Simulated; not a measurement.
# ZnAl2Se4, PBE: a self-consistent calculation at fixed positions

Program: an electronic-structure code (development build), plane waves with its own PAW datasets. The cell is disordered. It was generated, and needn't be a real material.

## Input

Lengths are in Å, energies in eV and positions fractional. Keys for the starting density, mixing and convergence are left out.

```yaml
crystal:
  lattice:
    - [5.318407, 0.53886, 0.428836]
    - [-1.189609, 5.508265, 0.526844]
    - [0.455057, 0.047094, 5.785888]
  atoms:
    - { symbol: Zn, position: [0.169644, 0.837709, 0.551152] }
    - { symbol: Al, position: [0.33884, 0.362172, 0.451825] }
    - { symbol: Se, position: [0.502744, 0.763827, 0.079589] }
    - { symbol: Se, position: [0.701127, 0.012081, 0.47681] }
    - { symbol: Se, position: [0.035764, 0.976599, 0.031608] }
    - { symbol: Se, position: [0.882873, 0.400123, 0.800035] }
    - { symbol: Al, position: [0.883798, 0.50594, 0.288785] }
kpoints:
  mp_grid: { grid: [4, 3, 3], shift: [0.0, 0.0, 0.0] }
magnetization:
  spin_polarized: false
scf:
  occupations: { method: fermi_dirac }
  lower_state_search: "off"
hamiltonian:
  pseudopotentials: { kind: paw }
  xc: pbe
basis:
  ecutwfc: 420
```

## Result

- Free energy: -26268.3399 eV per cell, -3752.6200 eV per atom (its zero depends on the PAW datasets)
- Energy extrapolated to zero smearing: -26268.2567 eV per cell
- Valence electrons: 82
- k-points at the start of the run: 19
- Spin: not polarised

Electrons near each atom are the smooth valence density's integral over a sphere (radii in Å: Zn 1.40, Al 1.40, Se 1.40). The spheres may overlap, only waves up to 11 Å⁻¹ are summed, and the values aren't ionic charges.

| Atom | Electrons |
|---|---|
| Zn 1 | 10.90 |
| Al 2 | 1.67 |
| Se 3 | 14.70 |
| Se 4 | 14.73 |
| Se 5 | 14.71 |
| Se 6 | 14.74 |
| Al 7 | 1.70 |

Long-wave Fourier components of the smooth valence density, as its integral over the cell times exp(-iG·r), in electrons:

| h k l | d, Å | Re | Im |
|---|---|---|---|
| 0 0 1 | 5.701 | 4.44 | 2.90 |
| 0 1 0 | 5.600 | 20.4 | 14.5 |
| 1 0 0 | 5.258 | 11.2 | 10.3 |
| 1 0 1 | 4.237 | -0.08 | 10.9 |
| 0 1 1 | 4.217 | 4.42 | -7.11 |
| 1 -1 0 | 4.082 | -10.9 | 9.50 |
| 0 1 -1 | 3.805 | -16.5 | 15.9 |
| 1 1 0 | 3.625 | 13.7 | -13.2 |
| 1 0 -1 | 3.576 | 6.91 | -16.6 |
| 1 -1 1 | 3.411 | 24.0 | -11.0 |
| 1 1 1 | 3.348 | 10.7 | -25.9 |
| 1 -1 -1 | 3.234 | 4.69 | 15.2 |
| 0 0 2 | 2.850 | 23.3 | -8.15 |
| 1 1 -1 | 2.834 | -2.69 | -22.4 |

This state isn't known to be the ground state.
